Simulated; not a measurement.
# Cs2Pd4F10, r2SCAN: a self-consistent calculation at fixed positions

Program: an electronic-structure code (development build), plane waves with its own PAW datasets. The cell is strained, with displaced atoms. It was generated, and needn't be a real material.

## Input

Lengths are in Å, energies in eV and positions fractional. Keys for the starting density, mixing and convergence are left out.

```yaml
crystal:
  lattice:
    - [-3.182699, 3.821676, 5.342331]
    - [6.483124, -0.038953, 0.09964]
    - [3.135441, 3.774753, -5.336491]
  atoms:
    - { symbol: Cs, position: [0.639808, 0.389654, 0.862623] }
    - { symbol: Cs, position: [0.366472, 0.618353, 0.142201] }
    - { symbol: Pd, position: [0.000237, 0.001256, 0.995437] }
    - { symbol: Pd, position: [0.492835, 0.004587, 0.495819] }
    - { symbol: Pd, position: [0.002804, 0.999519, 0.498566] }
    - { symbol: Pd, position: [0.003938, 0.501229, 0.503227] }
    - { symbol: F, position: [0.332974, 0.081186, 0.165666] }
    - { symbol: F, position: [0.66765, 0.910985, 0.832822] }
    - { symbol: F, position: [0.045863, 0.367228, 0.81028] }
    - { symbol: F, position: [0.690758, 0.871163, 0.444899] }
    - { symbol: F, position: [0.952048, 0.126159, 0.189864] }
    - { symbol: F, position: [0.30256, 0.625699, 0.548923] }
    - { symbol: F, position: [0.95037, 0.622915, 0.19419] }
    - { symbol: F, position: [0.306032, 0.13056, 0.549938] }
    - { symbol: F, position: [0.044506, 0.865675, 0.810429] }
    - { symbol: F, position: [0.699032, 0.370694, 0.457693] }
kpoints:
  mp_grid: { grid: [3, 3, 3], shift: [0.0, 0.5, 0.0] }
magnetization:
  spin_polarized: false
scf:
  occupations: { method: fermi_dirac }
  lower_state_search: "off"
hamiltonian:
  pseudopotentials: { kind: paw }
  xc: r2scan
basis:
  ecutwfc: 500
```

## Result

- Free energy: -47411.7250 eV per cell, -2963.2328 eV per atom (its zero depends on the PAW datasets)
- Energy extrapolated to zero smearing: -47411.5498 eV per cell
- Valence electrons: 160
- k-points at the start of the run: 14
- Spin: not polarised

Electrons near each atom are the smooth valence density's integral over a sphere (radii in Å: Cs 1.40, Pd 1.40, F 0.96). The spheres may overlap, only waves up to 11 Å⁻¹ are summed, and the values aren't ionic charges.

| Atom | Electrons |
|---|---|
| Cs 1 | 6.70 |
| Cs 2 | 6.70 |
| Pd 3 | 17.15 |
| Pd 4 | 17.09 |
| Pd 5 | 17.61 |
| Pd 6 | 17.74 |
| F 7 | 6.71 |
| F 8 | 6.70 |
| F 9 | 6.74 |
| F 10 | 6.73 |
| F 11 | 6.74 |
| F 12 | 6.76 |
| F 13 | 6.73 |
| F 14 | 6.76 |
| F 15 | 6.74 |
| F 16 | 6.74 |

Long-wave Fourier components of the smooth valence density, as its integral over the cell times exp(-iG·r), in electrons:

| h k l | d, Å | Re | Im |
|---|---|---|---|
| 1 0 0 | 6.213 | 33.0 | -0.93 |
| 0 0 1 | 6.203 | -32.4 | 0.10 |
| 0 1 0 | 5.630 | 32.5 | -0.07 |
| 1 -1 -1 | 5.480 | 32.6 | 0.45 |
| 1 0 -1 | 5.387 | 11.5 | 0.28 |
| 1 -1 0 | 4.960 | -0.21 | -0.84 |
| 0 1 1 | 4.901 | 0.83 | -0.42 |
| 1 0 1 | 3.798 | 8.59 | 2.37 |
| 0 1 -1 | 3.690 | 2.06 | 1.13 |
| 1 1 0 | 3.670 | -2.54 | -0.75 |
| 2 -1 -1 | 3.609 | -1.89 | -0.63 |
| 1 -1 -2 | 3.582 | 2.52 | -2.59 |
| 2 0 -1 | 3.249 | -25.7 | -0.01 |
| 1 0 -2 | 3.245 | 27.5 | -1.44 |

This state isn't known to be the ground state.
